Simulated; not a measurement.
# Sc2Te2Os2, r2SCAN with spin-orbit coupling: a self-consistent calculation at fixed positions

Program: an electronic-structure code (development build), plane waves with its own PAW datasets. The cell is a known structure type with other elements put in, then strained and with its atoms displaced. It was generated, and needn't be a real material.

## Input

Lengths are in Å, energies in eV and positions fractional. Keys for the starting density, mixing and convergence are left out.

```yaml
crystal:
  lattice:
    - [4.526664, -0.077208, 0.10718]
    - [-0.077208, 4.341664, 0.008217]
    - [0.178926, 0.013718, 7.219691]
  atoms:
    - { symbol: Sc, position: [0.244036, 0.267011, 0.663449] }
    - { symbol: Sc, position: [0.75096, 0.764466, 0.323776] }
    - { symbol: Te, position: [0.247034, 0.239417, 0.209951] }
    - { symbol: Te, position: [0.7426, 0.765782, 0.818841] }
    - { symbol: Os, position: [0.752407, 0.239488, 0.997589] }
    - { symbol: Os, position: [0.218706, 0.740534, 0.001244] }
kpoints:
  mp_grid: { grid: [4, 4, 3], shift: [0.0, 0.0, 0.5] }
magnetization:
  noncollinear: true
  spin_orbit: true
scf:
  occupations: { method: fermi_dirac }
hamiltonian:
  pseudopotentials: { kind: paw_fr }
  xc: r2scan
basis:
  ecutwfc: 500
```

## Result

- Free energy: -40991.9454 eV per cell, -6831.9909 eV per atom (its zero depends on the PAW datasets)
- Energy extrapolated to zero smearing: -40991.8629 eV per cell
- Valence electrons: 86
- k-points at the start of the run: 26
- Spin: spinor wavefunctions, with every site's spin moment under 0.01 μB

Electrons near each atom are the smooth valence density's integral over a sphere (radii in Å: Sc 1.40, Te 1.40, Os 1.40). The spheres may overlap, only waves up to 11 Å⁻¹ are summed, and the values aren't ionic charges.

| Atom | Electrons |
|---|---|
| Sc 1 | 9.24 |
| Sc 2 | 9.28 |
| Te 3 | 14.27 |
| Te 4 | 14.44 |
| Os 5 | 15.00 |
| Os 6 | 14.94 |

Long-wave Fourier components of the smooth valence density, as its integral over the cell times exp(-iG·r), in electrons:

| h k l | d, Å | Re | Im |
|---|---|---|---|
| 0 0 1 | 7.213 | 29.1 | -1.14 |
| 1 0 0 | 4.521 | 2.67 | 0.23 |
| 0 1 0 | 4.340 | 1.96 | -0.03 |
| 1 0 1 | 3.917 | -6.15 | 2.17 |
| 1 0 -1 | 3.749 | 10.1 | 3.10 |
| 0 1 1 | 3.727 | -6.71 | 1.36 |
| 0 1 -1 | 3.710 | 8.35 | 3.34 |
| 0 0 2 | 3.607 | -2.72 | 2.61 |
| 1 -1 0 | 3.187 | 13.2 | 1.93 |
| 1 1 0 | 3.077 | -13.2 | 3.69 |
| 1 -1 1 | 2.948 | -19.6 | -1.72 |
| 1 0 2 | 2.889 | -19.8 | 0.76 |
| 1 -1 -1 | 2.883 | -15.2 | 0.27 |
| 1 1 1 | 2.869 | 15.9 | 3.04 |

This state isn't known to be the ground state.
